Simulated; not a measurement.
# Hg10Pd4, r2SCAN: a self-consistent calculation at fixed positions

Program: an electronic-structure code (development build), plane waves with its own PAW datasets. The cell is a crystal's, with a point defect. It was generated, and needn't be a real material.

## Input

Lengths are in Å, energies in eV and positions fractional. Keys for the starting density, mixing and convergence are left out.

```yaml
crystal:
  lattice:
    - [9.545059, -0.123351, 0.183491]
    - [-0.123351, 9.674937, 0.33687]
    - [0.058772, 0.107899, 3.19206]
  atoms:
    - { symbol: Hg, position: [0.028465, 0.195086, 0.05213] }
    - { symbol: Pd, position: [0.797175, 0.029847, 0.010737] }
    - { symbol: Hg, position: [0.950851, 0.824196, 0.066145] }
    - { symbol: Hg, position: [0.255821, 0.004659, 0.98651] }
    - { symbol: Hg, position: [0.576743, 0.28002, 0.954272] }
    - { symbol: Hg, position: [0.275396, 0.474715, 0.034383] }
    - { symbol: Hg, position: [0.441241, 0.746928, 0.035726] }
    - { symbol: Hg, position: [0.700593, 0.538221, 0.889117] }
    - { symbol: Pd, position: [0.215773, 0.713084, 0.513738] }
    - { symbol: Pd, position: [0.289514, 0.213386, 0.472252] }
    - { symbol: Pd, position: [0.796886, 0.295771, 0.380045] }
    - { symbol: Hg, position: [0.70547, 0.797356, 0.530198] }
    - { symbol: Hg, position: [0.971199, 0.49898, 0.996412] }
    - { symbol: Hg, position: [0.501405, 0.997179, 0.050176] }
kpoints:
  mp_grid: { grid: [2, 2, 6], shift: [0.5, 0.5, 0.0] }
magnetization:
  spin_polarized: false
scf:
  occupations: { method: fermi_dirac }
  lower_state_search: "off"
hamiltonian:
  pseudopotentials: { kind: paw }
  xc: r2scan
basis:
  ecutwfc: 500
```

## Result

- Free energy: -166218.4169 eV per cell, -11872.7441 eV per atom (its zero depends on the PAW datasets)
- Energy extrapolated to zero smearing: -166218.3261 eV per cell
- Valence electrons: 272
- k-points at the start of the run: 12
- Spin: not polarised

Electrons near each atom are the smooth valence density's integral over a sphere (radii in Å: Hg 1.40, Pd 1.40). The spheres may overlap, only waves up to 11 Å⁻¹ are summed, and the values aren't ionic charges.

| Atom | Electrons |
|---|---|
| Hg 1 | 18.64 |
| Pd 2 | 17.30 |
| Hg 3 | 18.67 |
| Hg 4 | 18.88 |
| Hg 5 | 18.69 |
| Hg 6 | 18.57 |
| Hg 7 | 18.80 |
| Hg 8 | 18.71 |
| Pd 9 | 17.19 |
| Pd 10 | 17.28 |
| Pd 11 | 17.35 |
| Hg 12 | 18.73 |
| Hg 13 | 18.64 |
| Hg 14 | 18.94 |

Long-wave Fourier components of the smooth valence density, as its integral over the cell times exp(-iG·r), in electrons:

| h k l | d, Å | Re | Im |
|---|---|---|---|
| 0 1 0 | 9.655 | 10.4 | -0.98 |
| 1 0 0 | 9.537 | -3.32 | 5.95 |
| 1 -1 0 | 6.881 | -12.0 | 2.52 |
| 1 1 0 | 6.694 | -9.98 | -10.7 |
| 0 2 0 | 4.828 | -14.0 | 3.93 |
| 2 0 0 | 4.769 | -29.2 | 12.6 |
| 1 -2 0 | 4.356 | 25.0 | 0.84 |
| 2 -1 0 | 4.323 | 12.9 | 8.91 |
| 1 2 0 | 4.260 | -17.4 | -4.64 |
| 2 1 0 | 4.229 | 5.39 | 10.9 |
| 2 -2 0 | 3.440 | -7.46 | 1.31 |
| 2 2 0 | 3.347 | -20.9 | 16.4 |
| 0 3 0 | 3.218 | -15.5 | -2.42 |
| 0 0 1 | 3.184 | 77.4 | -13.6 |

This state isn't known to be the ground state.
